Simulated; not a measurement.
# B3Sn2Cs2, r2SCAN: a self-consistent calculation at fixed positions

Program: an electronic-structure code (development build), plane waves with its own PAW datasets. The cell is a known structure type with other elements put in, at an estimated volume. It was generated, and needn't be a real material.

## Input

Lengths are in Å, energies in eV and positions fractional. Keys for the starting density, mixing and convergence are left out.

```yaml
crystal:
  lattice:
    - [3.077387, 5.330191, 0.0]
    - [-3.077387, 5.330191, 0.0]
    - [0.0, -3.553457, 5.090553]
  atoms:
    - { symbol: B, position: [0.0, 0.0, 0.5] }
    - { symbol: B, position: [0.5, 0.0, 0.5] }
    - { symbol: B, position: [0.0, 0.5, 0.5] }
    - { symbol: Sn, position: [0.2351, 0.2351, 0.7053] }
    - { symbol: Sn, position: [0.7649, 0.7649, 0.2947] }
    - { symbol: Cs, position: [0.0, 0.0, 0.0] }
    - { symbol: Cs, position: [0.5, 0.5, 0.5] }
kpoints:
  mp_grid: { grid: [4, 4, 4], shift: [0.0, 0.0, 0.5] }
magnetization:
  spin_polarized: false
scf:
  occupations: { method: fermi_dirac }
  lower_state_search: "off"
hamiltonian:
  pseudopotentials: { kind: paw }
  xc: r2scan
basis:
  ecutwfc: 500
```

## Result

- Free energy: -23909.4359 eV per cell, -3415.6337 eV per atom (its zero depends on the PAW datasets)
- Energy extrapolated to zero smearing: -23909.3691 eV per cell
- Valence electrons: 55
- k-points at the start of the run: 10
- Spin: not polarised

Electrons near each atom are the smooth valence density's integral over a sphere (radii in Å: B 1.15, Sn 1.40, Cs 1.40). The spheres may overlap, only waves up to 11 Å⁻¹ are summed, and the values aren't ionic charges.

| Atom | Electrons |
|---|---|
| B 1 | 2.75 |
| B 2 | 2.75 |
| B 3 | 2.75 |
| Sn 4 | 12.87 |
| Sn 5 | 12.87 |
| Cs 6 | 6.77 |
| Cs 7 | 6.76 |

Long-wave Fourier components of the smooth valence density, as its integral over the cell times exp(-iG·r), in electrons:

| h k l | d, Å | Re | Im |
|---|---|---|---|
| 0 0 1 | 5.091 | -13.2 | 0.00 |
| 0 1 0 | 5.032 | 4.44 | 0.00 |
| 1 0 0 | 5.032 | 4.44 | 0.00 |
| 1 1 -1 | 5.032 | 4.44 | 0.00 |
| 0 1 -1 | 4.371 | -12.5 | 0.00 |
| 1 0 -1 | 4.371 | -12.5 | 0.00 |
| 1 1 0 | 4.371 | -12.5 | 0.00 |
| 0 1 1 | 3.104 | 20.6 | 0.00 |
| 1 0 1 | 3.104 | 20.6 | 0.00 |
| 1 1 -2 | 3.104 | 20.6 | 0.00 |
| 1 -1 0 | 3.077 | 21.6 | 0.00 |
| 1 2 -1 | 3.077 | 21.6 | 0.00 |
| 2 1 -1 | 3.077 | 21.6 | 0.00 |
| 0 1 -2 | 2.650 | 7.59 | 0.00 |

This state isn't known to be the ground state.
